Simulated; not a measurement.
# B5CSi, a composed functional: a self-consistent calculation at fixed positions

Program: an electronic-structure code (development build), plane waves with its own PAW datasets. The cell is a crystal's, with a point defect. It was generated, and needn't be a real material.

## Input

Lengths are in Å, energies in eV and positions fractional. Keys for the starting density, mixing and convergence are left out.

```yaml
crystal:
  lattice:
    - [4.281677, 0.009331, -0.04953]
    - [0.009331, 4.149338, -0.058729]
    - [-0.04953, -0.058729, 4.270374]
  atoms:
    - { symbol: B, position: [0.207758, 0.496278, 0.497132] }
    - { symbol: B, position: [0.496704, 0.213228, 0.495132] }
    - { symbol: B, position: [0.798677, 0.500212, 0.500523] }
    - { symbol: B, position: [0.496586, 0.789901, 0.500212] }
    - { symbol: C, position: [0.503816, 0.507661, 0.213782] }
    - { symbol: B, position: [0.500323, 0.502413, 0.789973] }
    - { symbol: Si, position: [0.000408, 0.009542, 0.001656] }
kpoints:
  mp_grid: { grid: [4, 4, 4], shift: [0.5, 0.5, 0.5] }
magnetization:
  spin_polarized: false
scf:
  occupations: { method: fermi_dirac }
  lower_state_search: "off"
hamiltonian:
  pseudopotentials: { kind: paw }
  xc: { exchange: { rpbe: 0.73, pbe: 0.27 }, correlation: pbesol }
basis:
  ecutwfc: 420
```

## Result

- Free energy: -1674.7292 eV per cell, -239.2470 eV per atom (its zero depends on the PAW datasets)
- Energy extrapolated to zero smearing: -1674.6883 eV per cell
- Valence electrons: 23
- k-points at the start of the run: 32
- Spin: not polarised

Electrons near each atom are the smooth valence density's integral over a sphere (radii in Å: B 1.15, C 1.06, Si 1.40). The spheres may overlap, only waves up to 11 Å⁻¹ are summed, and the values aren't ionic charges.

| Atom | Electrons |
|---|---|
| B 1 | 3.44 |
| B 2 | 3.52 |
| B 3 | 3.37 |
| B 4 | 3.53 |
| C 5 | 4.02 |
| B 6 | 3.34 |
| Si 7 | 2.55 |

Long-wave Fourier components of the smooth valence density, as its integral over the cell times exp(-iG·r), in electrons:

| h k l | d, Å | Re | Im |
|---|---|---|---|
| 1 0 0 | 4.281 | -6.06 | -0.05 |
| 0 0 1 | 4.268 | -5.11 | -1.05 |
| 0 1 0 | 4.148 | -6.11 | 0.01 |
| 1 0 -1 | 3.058 | 2.21 | -0.81 |
| 0 1 -1 | 3.017 | 2.17 | -0.86 |
| 1 0 1 | 2.988 | 2.17 | 1.01 |
| 1 1 0 | 2.985 | 3.03 | -0.24 |
| 1 -1 0 | 2.973 | 3.09 | 0.14 |
| 0 1 1 | 2.934 | 2.15 | 0.89 |
| 1 1 -1 | 2.489 | 2.22 | 0.72 |
| 1 -1 1 | 2.444 | 2.03 | -0.76 |
| 1 -1 -1 | 2.435 | 1.96 | 0.80 |
| 1 1 1 | 2.406 | 1.90 | -0.83 |
| 2 0 0 | 2.140 | 2.51 | 0.04 |

This state isn't known to be the ground state.
